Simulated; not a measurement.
# Ni4GaZn, a composed functional: a self-consistent calculation at fixed positions

Program: an electronic-structure code (development build), plane waves with its own PAW datasets. The cell is a known structure type with other elements put in, at an estimated volume. It was generated, and needn't be a real material.

## Input

Lengths are in Å, energies in eV and positions fractional. Keys for the starting density, mixing and convergence are left out.

```yaml
crystal:
  lattice:
    - [0.0, 3.46130119, 3.46130119]
    - [3.46130119, 0.0, 3.46130119]
    - [3.46130119, 3.46130119, 0.0]
  atoms:
    - { symbol: Ni, position: [0.625, 0.625, 0.625] }
    - { symbol: Ni, position: [0.125, 0.625, 0.625] }
    - { symbol: Ni, position: [0.625, 0.625, 0.125] }
    - { symbol: Ni, position: [0.625, 0.125, 0.625] }
    - { symbol: Ga, position: [0.0, 0.0, 0.0] }
    - { symbol: Zn, position: [0.25, 0.25, 0.25] }
kpoints:
  mp_grid: { grid: [3, 3, 3], shift: [0, 0, 0] }
magnetization:
  spin_polarized: false
scf:
  occupations: { method: fermi_dirac }
hamiltonian:
  pseudopotentials: { kind: paw }
  xc:
    exchange: hjs_pbesol
    correlation: pbesol
    exx: { coeff: 0.311, omega: 0.227 }
basis:
  ecutwfc: 420
```

## Result

The hybrid ran on the mesh above. Its free energy and density were then corrected to a 5×5×5 mesh, by adding the change that a PBEsol run showed between the two meshes.

- Free energy: -30310.7286 eV per cell, -5051.7881 eV per atom (its zero depends on the PAW datasets)
- Valence electrons: 97
- k-points at the start of the run: 4
- Spin: not polarised

Electrons near each atom are the smooth valence density's integral over a sphere (radii in Å: Ni 1.38, Ga 1.40, Zn 1.40). The spheres may overlap, only waves up to 11 Å⁻¹ are summed, and the values aren't ionic charges.

| Atom | Electrons |
|---|---|
| Ni 1 | 17.77 |
| Ni 2 | 17.77 |
| Ni 3 | 17.77 |
| Ni 4 | 17.77 |
| Ga 5 | 11.63 |
| Zn 6 | 10.90 |

Long-wave Fourier components of the smooth valence density, as its integral over the cell times exp(-iG·r), in electrons:

| h k l | d, Å | Re | Im |
|---|---|---|---|
| 0 0 1 | 3.997 | -11.3 | 12.0 |
| 0 1 0 | 3.997 | -11.3 | 12.0 |
| 1 0 0 | 3.997 | -11.3 | 12.0 |
| 1 1 1 | 3.997 | -11.3 | -12.0 |
| 0 1 1 | 3.461 | 0.66 | 0.00 |
| 1 0 1 | 3.461 | 0.66 | 0.00 |
| 1 1 0 | 3.461 | 0.66 | 0.00 |
| 0 1 -1 | 2.447 | 15.4 | 0.00 |
| 1 0 -1 | 2.447 | 15.4 | 0.00 |
| 1 1 2 | 2.447 | 15.4 | 0.00 |
| 1 2 1 | 2.447 | 15.4 | 0.00 |
| 1 -1 0 | 2.447 | 15.4 | 0.00 |
| 2 1 1 | 2.447 | 15.4 | 0.00 |
| 0 1 2 | 2.087 | 22.6 | 22.1 |

This state isn't known to be the ground state.
